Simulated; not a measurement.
# H4K2N2, PBE: a self-consistent calculation at fixed positions

Program: an electronic-structure code (development build), plane waves with its own PAW datasets. The cell matches entry 1537494 of the Crystallography Open Database, at 1.008 times its volume per atom.

## Input

Lengths are in Å, energies in eV and positions fractional. Keys for the starting density, mixing and convergence are left out.

```yaml
crystal:
  lattice:
    - [4.598464, 0.0, 0.0]
    - [0.0, 3.91461, 0.0]
    - [-0.630579, 0.0, 6.207966]
  atoms:
    - { symbol: H, position: [0.29, 0.04, 0.88] }
    - { symbol: H, position: [0.71, 0.54, 0.12] }
    - { symbol: H, position: [0.71, 0.96, 0.12] }
    - { symbol: H, position: [0.29, 0.46, 0.88] }
    - { symbol: K, position: [0.228, 0.25, 0.295] }
    - { symbol: K, position: [0.772, 0.75, 0.705] }
    - { symbol: "N", position: [0.289, 0.25, 0.778] }
    - { symbol: "N", position: [0.711, 0.75, 0.222] }
kpoints:
  mp_grid: { grid: [4, 5, 3], shift: [0.5, 0.0, 0.5] }
magnetization:
  spin_polarized: false
scf:
  occupations: { method: cold, width: 0.0447 }
  lower_state_search: "off"
hamiltonian:
  pseudopotentials: { kind: paw }
  xc: pbe
basis:
  ecutwfc: 420
```

## Result

- Free energy: -3909.7004 eV per cell, -488.7125 eV per atom (its zero depends on the PAW datasets)
- Energy extrapolated to zero smearing: -3909.7004 eV per cell
- Valence electrons: 32
- k-points at the start of the run: 18
- Spin: not polarised

Electrons near each atom are the smooth valence density's integral over a sphere (radii in Å: H 0.66, K 1.40, N 1.02). The spheres may overlap, only waves up to 11 Å⁻¹ are summed, and the values aren't ionic charges.

| Atom | Electrons |
|---|---|
| H 1 | 0.94 |
| H 2 | 0.94 |
| H 3 | 0.94 |
| H 4 | 0.94 |
| K 5 | 7.83 |
| K 6 | 7.83 |
| N 7 | 5.14 |
| N 8 | 5.14 |

Long-wave Fourier components of the smooth valence density, as its integral over the cell times exp(-iG·r), in electrons:

| h k l | d, Å | Re | Im |
|---|---|---|---|
| 0 0 1 | 6.208 | -0.10 | 0.00 |
| 1 0 0 | 4.575 | -1.06 | 0.00 |
| 1 0 -1 | 3.875 | 0.54 | 0.00 |
| 1 0 1 | 3.517 | -2.97 | 0.00 |
| 0 1 1 | 3.311 | -2.33 | 0.00 |
| 0 1 -1 | 3.311 | 2.33 | 0.00 |
| 0 0 2 | 3.104 | -15.6 | 0.00 |
| 1 1 0 | 2.974 | -17.4 | 0.00 |
| 1 -1 0 | 2.974 | 17.4 | 0.00 |
| 1 1 -1 | 2.754 | 4.03 | 0.00 |
| 1 -1 -1 | 2.754 | -4.03 | 0.00 |
| 1 0 -2 | 2.698 | -8.54 | 0.00 |
| 1 1 1 | 2.616 | -1.65 | 0.00 |
| 1 -1 1 | 2.616 | 1.65 | 0.00 |

This state isn't known to be the ground state.
